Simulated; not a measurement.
# Rh2P, LC-ωPBE: a self-consistent calculation at fixed positions

Program: an electronic-structure code (development build), plane waves with its own PAW datasets. The cell is strained, with displaced atoms. It was generated, and needn't be a real material.

## Input

Lengths are in Å, energies in eV and positions fractional. Keys for the starting density, mixing and convergence are left out.

```yaml
crystal:
  lattice:
    - [-0.010442, 2.635987, 2.670742]
    - [2.663969, -0.016057, 2.676358]
    - [2.670769, 2.648403, -0.022858]
  atoms:
    - { symbol: Rh, position: [0.232382, 0.236868, 0.264228] }
    - { symbol: Rh, position: [0.708988, 0.773886, 0.744281] }
    - { symbol: P, position: [0.967858, 0.994383, 0.991209] }
kpoints:
  mp_grid: { grid: [4, 4, 4], shift: [0, 0, 0] }
magnetization:
  spin_polarized: false
scf:
  occupations: { method: fermi_dirac, width: 0.0167 }
hamiltonian:
  pseudopotentials: { kind: paw }
  xc: lc_wpbe
basis:
  ecutwfc: 420
```

## Result

The hybrid ran on the mesh above. Its free energy and density were then corrected to a 6×6×6 mesh, by adding the change that a PBE run showed between the two meshes.

- Free energy: -13559.0682 eV per cell, -4519.6894 eV per atom (its zero depends on the PAW datasets)
- Valence electrons: 39
- k-points at the start of the run: 36
- Spin: not polarised

Electrons near each atom are the smooth valence density's integral over a sphere (radii in Å: Rh 1.40, P 1.39). The spheres may overlap, only waves up to 11 Å⁻¹ are summed, and the values aren't ionic charges.

| Atom | Electrons |
|---|---|
| Rh 1 | 16.98 |
| Rh 2 | 16.99 |
| P 3 | 5.98 |

Long-wave Fourier components of the smooth valence density, as the integral over the cell of the density times exp(-iG·r), in electrons:

| h k l | d, Å | Re | Im |
|---|---|---|---|
| 0 0 1 | 3.098 | 0.43 | 0.14 |
| 0 1 0 | 3.088 | 4.37 | -0.02 |
| 1 0 0 | 3.079 | 0.17 | 0.06 |
| 1 1 1 | 3.063 | 2.13 | 0.56 |
| 1 1 0 | 2.685 | -17.8 | -2.57 |
| 0 1 1 | 2.672 | -17.9 | 1.31 |
| 1 0 1 | 2.650 | -17.5 | -2.62 |
| 1 0 -1 | 1.900 | 12.1 | 2.58 |
| 0 1 -1 | 1.896 | 12.2 | -0.09 |
| 1 2 1 | 1.888 | 12.2 | 1.14 |
| 1 -1 0 | 1.883 | 11.7 | 2.58 |
| 1 1 2 | 1.881 | 12.1 | 1.22 |
| 2 1 1 | 1.876 | 11.5 | 3.68 |
| 1 1 -1 | 1.624 | 0.73 | 0.14 |

This state isn't known to be the ground state.
